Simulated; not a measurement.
# Er2Cr4O8, r2SCAN: a self-consistent calculation at fixed positions

Program: an electronic-structure code (development build), plane waves with its own PAW datasets. The cell is a known structure type with other elements put in, at an estimated volume. It was generated, and needn't be a real material.

## Input

Lengths are in Å, energies in eV and positions fractional. Keys for the starting density, mixing and convergence are left out.

```yaml
crystal:
  lattice:
    - [0.0, 4.3580496, 4.3580496]
    - [4.3580496, 0.0, 4.3580496]
    - [4.3580496, 4.3580496, 0.0]
  atoms:
    - { symbol: Er, position: [0.125, 0.125, 0.125] }
    - { symbol: Er, position: [0.875, 0.875, 0.875] }
    - { symbol: Cr, position: [0.5, 0.5, 0.5] }
    - { symbol: Cr, position: [0.0, 0.5, 0.5] }
    - { symbol: Cr, position: [0.5, 0.5, 0.0] }
    - { symbol: Cr, position: [0.5, 0.0, 0.5] }
    - { symbol: O, position: [0.2615, 0.2615, 0.2615] }
    - { symbol: O, position: [0.2845, 0.7385, 0.7385] }
    - { symbol: O, position: [0.2615, 0.2615, 0.7155] }
    - { symbol: O, position: [0.7385, 0.2845, 0.7385] }
    - { symbol: O, position: [0.7155, 0.2615, 0.2615] }
    - { symbol: O, position: [0.7385, 0.7385, 0.7385] }
    - { symbol: O, position: [0.2615, 0.7155, 0.2615] }
    - { symbol: O, position: [0.7385, 0.7385, 0.2845] }
kpoints:
  mp_grid: { grid: [4, 4, 4], shift: [0.0, 0.0, 0.0] }
magnetization:
  spin_polarized: false
scf:
  occupations: { method: fermi_dirac }
  lower_state_search: standard
hamiltonian:
  pseudopotentials: { kind: paw }
  xc: r2scan
basis:
  ecutwfc: 500
```

## Result

- Free energy: -42279.6104 eV per cell, -3019.9722 eV per atom (its zero depends on the PAW datasets)
- Energy extrapolated to zero smearing: -42278.9808 eV per cell
- Valence electrons: 148
- k-points at the start of the run: 36 (the crystal's symmetry wasn't imposed)
- Spin: not polarised

Electrons near each atom are the smooth valence density's integral over a sphere (radii in Å: Er 1.40, Cr 1.40, O 0.95). The spheres may overlap, only waves up to 11 Å⁻¹ are summed, and the values aren't ionic charges.

| Atom | Electrons |
|---|---|
| Er 1 | 20.57 |
| Er 2 | 20.57 |
| Cr 3 | 13.55 |
| Cr 4 | 13.55 |
| Cr 5 | 13.54 |
| Cr 6 | 13.55 |
| O 7 | 5.77 |
| O 8 | 5.77 |
| O 9 | 5.76 |
| O 10 | 5.77 |
| O 11 | 5.77 |
| O 12 | 5.77 |
| O 13 | 5.77 |
| O 14 | 5.76 |

Long-wave Fourier components of the smooth valence density, as its integral over the cell times exp(-iG·r), in electrons:

| h k l | d, Å | Re | Im |
|---|---|---|---|
| 0 0 1 | 5.032 | -2.25 | 0.00 |
| 0 1 0 | 5.032 | -2.24 | 0.00 |
| 1 0 0 | 5.032 | -2.24 | 0.00 |
| 1 1 1 | 5.032 | 2.24 | 0.00 |
| 0 1 -1 | 3.082 | 30.4 | 0.00 |
| 1 0 -1 | 3.082 | 30.4 | 0.00 |
| 1 1 2 | 3.082 | -30.4 | 0.00 |
| 1 2 1 | 3.082 | -30.4 | 0.00 |
| 1 -1 0 | 3.082 | 30.4 | 0.00 |
| 2 1 1 | 3.082 | -30.4 | 0.00 |
| 0 1 2 | 2.628 | -34.6 | 0.00 |
| 0 2 1 | 2.628 | -34.6 | 0.00 |
| 1 0 2 | 2.628 | -34.6 | 0.00 |
| 1 1 -1 | 2.628 | 34.6 | 0.00 |

This state isn't known to be the ground state.
